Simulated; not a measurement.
# O2In, a composed functional: a self-consistent calculation at fixed positions

Program: an electronic-structure code (development build), plane waves with its own PAW datasets. The cell is a known structure type with other elements put in, at an estimated volume. It was generated, and needn't be a real material.

## Input

Lengths are in Å, energies in eV and positions fractional. Keys for the starting density, mixing and convergence are left out.

```yaml
crystal:
  lattice:
    - [0.0, 2.658989, 2.658989]
    - [2.658989, 0.0, 2.658989]
    - [2.658989, 2.658989, 0.0]
  atoms:
    - { symbol: O, position: [0.25, 0.25, 0.25] }
    - { symbol: O, position: [0.75, 0.75, 0.75] }
    - { symbol: In, position: [0.0, 0.0, 0.0] }
kpoints:
  mp_grid: { grid: [4, 4, 4], shift: [0, 0, 0] }
magnetization:
  spin_polarized: false
scf:
  occupations: { method: fermi_dirac }
hamiltonian:
  pseudopotentials: { kind: paw }
  xc:
    exchange: pbe
    correlation: pbe
    exx: [{ coeff: 0.219, omega: 0.475 }, { coeff: 0.055 }]
basis:
  ecutwfc: 420
```

## Result

The hybrid ran on the mesh above. Its free energy and density were then corrected to a 6×6×6 mesh, by adding the change that a PBE run showed between the two meshes.

- Free energy: -6732.4100 eV per cell, -2244.1367 eV per atom (its zero depends on the PAW datasets)
- Valence electrons: 25
- k-points at the start of the run: 8
- Spin: not polarised

Electrons near each atom are the smooth valence density's integral over a sphere (radii in Å: O 0.95, In 1.40). The spheres may overlap, only waves up to 11 Å⁻¹ are summed, and the values aren't ionic charges.

| Atom | Electrons |
|---|---|
| O 1 | 5.54 |
| O 2 | 5.54 |
| In 3 | 11.34 |

Long-wave Fourier components of the smooth valence density, as its integral over the cell times exp(-iG·r), in electrons:

| h k l | d, Å | Re | Im |
|---|---|---|---|
| 0 0 1 | 3.070 | 7.65 | 0.00 |
| 0 1 0 | 3.070 | 7.65 | 0.00 |
| 1 0 0 | 3.070 | 7.65 | 0.00 |
| 1 1 1 | 3.070 | 7.65 | 0.00 |
| 0 1 1 | 2.659 | -1.43 | 0.00 |
| 1 0 1 | 2.659 | -1.43 | 0.00 |
| 1 1 0 | 2.659 | -1.43 | 0.00 |
| 1 2 1 | 1.880 | 9.86 | 0.00 |
| 2 1 1 | 1.880 | 9.86 | 0.00 |
| 0 1 -1 | 1.880 | 9.86 | 0.00 |
| 1 0 -1 | 1.880 | 9.86 | 0.00 |
| 1 1 2 | 1.880 | 9.86 | 0.00 |
| 1 -1 0 | 1.880 | 9.86 | 0.00 |
| 0 1 2 | 1.603 | 3.37 | 0.00 |

This state isn't known to be the ground state.
